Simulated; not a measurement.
# Mo2O12Co2Sr4, PBE +U: a self-consistent calculation at fixed positions

Program: an electronic-structure code (development build), plane waves with its own PAW datasets. The cell matches entry 1541625 of the Crystallography Open Database, at 0.966 times its volume per atom.

## Input

Lengths are in Å, energies in eV and positions fractional. Keys for the starting density, mixing and convergence are left out.

```yaml
crystal:
  lattice:
    - [0.0, 3.91320855, 3.91320855]
    - [3.91320855, 0.0, 3.91320855]
    - [7.82641711, 7.82641711, 0.0]
  atoms:
    - { symbol: Mo, position: [0.0, 0.0, 0.0], spin: 2.0 }
    - { symbol: Mo, position: [0.0, 0.0, 0.5], spin: 2.0 }
    - { symbol: O, position: [0.75, 0.25, 0.125], spin: 0.0 }
    - { symbol: O, position: [0.75, 0.25, 0.625], spin: 0.0 }
    - { symbol: O, position: [0.25, 0.75, 0.125], spin: 0.0 }
    - { symbol: O, position: [0.25, 0.75, 0.625], spin: 0.0 }
    - { symbol: O, position: [0.25, 0.75, 0.375], spin: 0.0 }
    - { symbol: O, position: [0.25, 0.75, 0.875], spin: 0.0 }
    - { symbol: O, position: [0.75, 0.25, 0.375], spin: 0.0 }
    - { symbol: O, position: [0.75, 0.25, 0.875], spin: 0.0 }
    - { symbol: O, position: [0.25, 0.25, 0.375], spin: 0.0 }
    - { symbol: O, position: [0.25, 0.25, 0.875], spin: 0.0 }
    - { symbol: O, position: [0.75, 0.75, 0.125], spin: 0.0 }
    - { symbol: O, position: [0.75, 0.75, 0.625], spin: 0.0 }
    - { symbol: Co, position: [0.5, 0.5, 0.25], spin: 3.0 }
    - { symbol: Co, position: [0.5, 0.5, 0.75], spin: 3.0 }
    - { symbol: Sr, position: [0.25, 0.25, 0.125], spin: 0.0 }
    - { symbol: Sr, position: [0.25, 0.25, 0.625], spin: 0.0 }
    - { symbol: Sr, position: [0.75, 0.75, 0.375], spin: 0.0 }
    - { symbol: Sr, position: [0.75, 0.75, 0.875], spin: 0.0 }
kpoints:
  mp_grid: { grid: [4, 4, 2], shift: [0.0, 0.0, 0.0] }
magnetization:
  spin_polarized: true
scf:
  occupations: { method: methfessel_paxton, width: 0.0121 }
hamiltonian:
  pseudopotentials: { kind: paw }
  xc: pbe
  hubbard:
    projectors: all-electron-ortho-atomic
    sites:
      - { species: Co, l: d, u_eff: 3.95 }
      - { species: Mo, l: d, u_eff: 1.88 }
total_charge: 2
basis:
  ecutwfc: 420
```

## Result

- Free energy: -41179.8218 eV per cell, -2058.9911 eV per atom (its zero depends on the PAW datasets)
- Energy extrapolated to zero smearing: -41179.8218 eV per cell
- Valence electrons: 172
- k-points at the start of the run: 20 (the crystal's symmetry wasn't imposed)
- Spin: collinear, with every site's spin moment under 0.01 μB

Electrons near each atom are the smooth valence density's integral over a sphere (radii in Å: Mo 1.40, O 0.95, Co 1.39, Sr 1.40). The spheres may overlap, only waves up to 11 Å⁻¹ are summed, and the values aren't ionic charges.

| Atom | Electrons |
|---|---|
| Mo 1 | 13.30 |
| Mo 2 | 13.30 |
| O 3 | 5.68 |
| O 4 | 5.68 |
| O 5 | 5.68 |
| O 6 | 5.68 |
| O 7 | 5.68 |
| O 8 | 5.68 |
| O 9 | 5.68 |
| O 10 | 5.68 |
| O 11 | 5.68 |
| O 12 | 5.68 |
| O 13 | 5.68 |
| O 14 | 5.68 |
| Co 15 | 17.28 |
| Co 16 | 17.28 |
| Sr 17 | 7.99 |
| Sr 18 | 7.99 |
| Sr 19 | 7.99 |
| Sr 20 | 7.99 |

Long-wave Fourier components of the smooth valence density, as its integral over the cell times exp(-iG·r), in electrons:

| h k l | d, Å | Re | Im |
|---|---|---|---|
| 0 0 2 | 4.519 | -8.55 | 0.00 |
| 1 1 2 | 4.519 | -8.55 | 0.00 |
| 1 0 0 | 4.519 | -8.55 | 0.00 |
| 0 1 0 | 4.519 | -8.55 | 0.00 |
| 0 1 2 | 3.913 | 42.3 | 0.00 |
| 1 0 2 | 3.913 | 42.3 | 0.00 |
| 1 1 0 | 3.913 | 42.3 | 0.00 |
| 1 1 4 | 2.767 | 37.1 | 0.00 |
| 1 0 -2 | 2.767 | 37.1 | 0.00 |
| 0 1 -2 | 2.767 | 37.1 | 0.00 |
| 1 2 2 | 2.767 | 37.1 | 0.00 |
| 1 -1 0 | 2.767 | 37.1 | 0.00 |
| 2 1 2 | 2.767 | 37.1 | 0.00 |
| 0 1 4 | 2.360 | -10.4 | 0.00 |

This state isn't known to be the ground state.
